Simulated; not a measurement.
# SnHfBe, a composed functional: a self-consistent calculation at fixed positions

Program: an electronic-structure code (development build), plane waves with its own PAW datasets. The cell is a known structure type with other elements put in, then strained and with its atoms displaced. It was generated, and needn't be a real material.

## Input

Lengths are in Å, energies in eV and positions fractional. Keys for the starting density, mixing and convergence are left out.

```yaml
crystal:
  lattice:
    - [0.056174, 3.020569, 3.114892]
    - [2.975222, 0.118016, 3.05305]
    - [3.011329, 2.994835, 0.081908]
  atoms:
    - { symbol: Sn, position: [0.499514, 0.484392, 0.517928] }
    - { symbol: Hf, position: [0.036692, 0.92486, 0.020886] }
    - { symbol: Be, position: [0.142727, 0.284881, 0.262091] }
kpoints:
  mp_grid: { grid: [3, 3, 3], shift: [0, 0, 0] }
magnetization:
  spin_polarized: false
scf:
  occupations: { method: fermi_dirac, width: 0.0191 }
hamiltonian:
  pseudopotentials: { kind: paw }
  xc:
    exchange: pbe
    correlation: pbe
    exx: { coeff: 0.427, omega: 0.153 }
basis:
  ecutwfc: 420
```

## Result

The hybrid ran on the mesh above. Its free energy and density were then corrected to a 5×5×5 mesh, by adding the change that a PBE run showed between the two meshes.

- Free energy: -21844.9162 eV per cell, -7281.6387 eV per atom (its zero depends on the PAW datasets)
- Valence electrons: 42
- k-points at the start of the run: 14
- Spin: not polarised

Electrons near each atom are the smooth valence density's integral over a sphere (radii in Å: Sn 1.40, Hf 1.40, Be 1.31). The spheres may overlap, only waves up to 11 Å⁻¹ are summed, and the values aren't ionic charges.

| Atom | Electrons |
|---|---|
| Sn 1 | 12.58 |
| Hf 2 | 24.05 |
| Be 3 | 2.51 |

Long-wave Fourier components of the smooth valence density, as its integral over the cell times exp(-iG·r), in electrons:

| h k l | d, Å | Re | Im |
|---|---|---|---|
| 1 1 1 | 3.545 | 9.36 | 3.05 |
| 1 0 0 | 3.456 | 9.85 | -5.01 |
| 0 0 1 | 3.419 | 9.52 | -2.28 |
| 0 1 0 | 3.362 | 7.29 | 6.83 |
| 1 1 0 | 3.040 | 24.5 | 4.73 |
| 0 1 1 | 2.964 | 23.6 | 5.87 |
| 1 0 1 | 2.945 | 23.4 | -7.37 |
| 2 1 1 | 2.168 | 19.1 | -1.50 |
| 1 2 1 | 2.128 | 16.5 | 7.49 |
| 1 1 2 | 2.122 | 18.7 | -0.92 |
| 1 0 -1 | 2.116 | 18.6 | -0.54 |
| 0 1 -1 | 2.067 | 15.7 | 8.17 |
| 1 -1 0 | 2.058 | 14.9 | -8.48 |
| 2 2 1 | 1.857 | 5.64 | 3.44 |

This state isn't known to be the ground state.
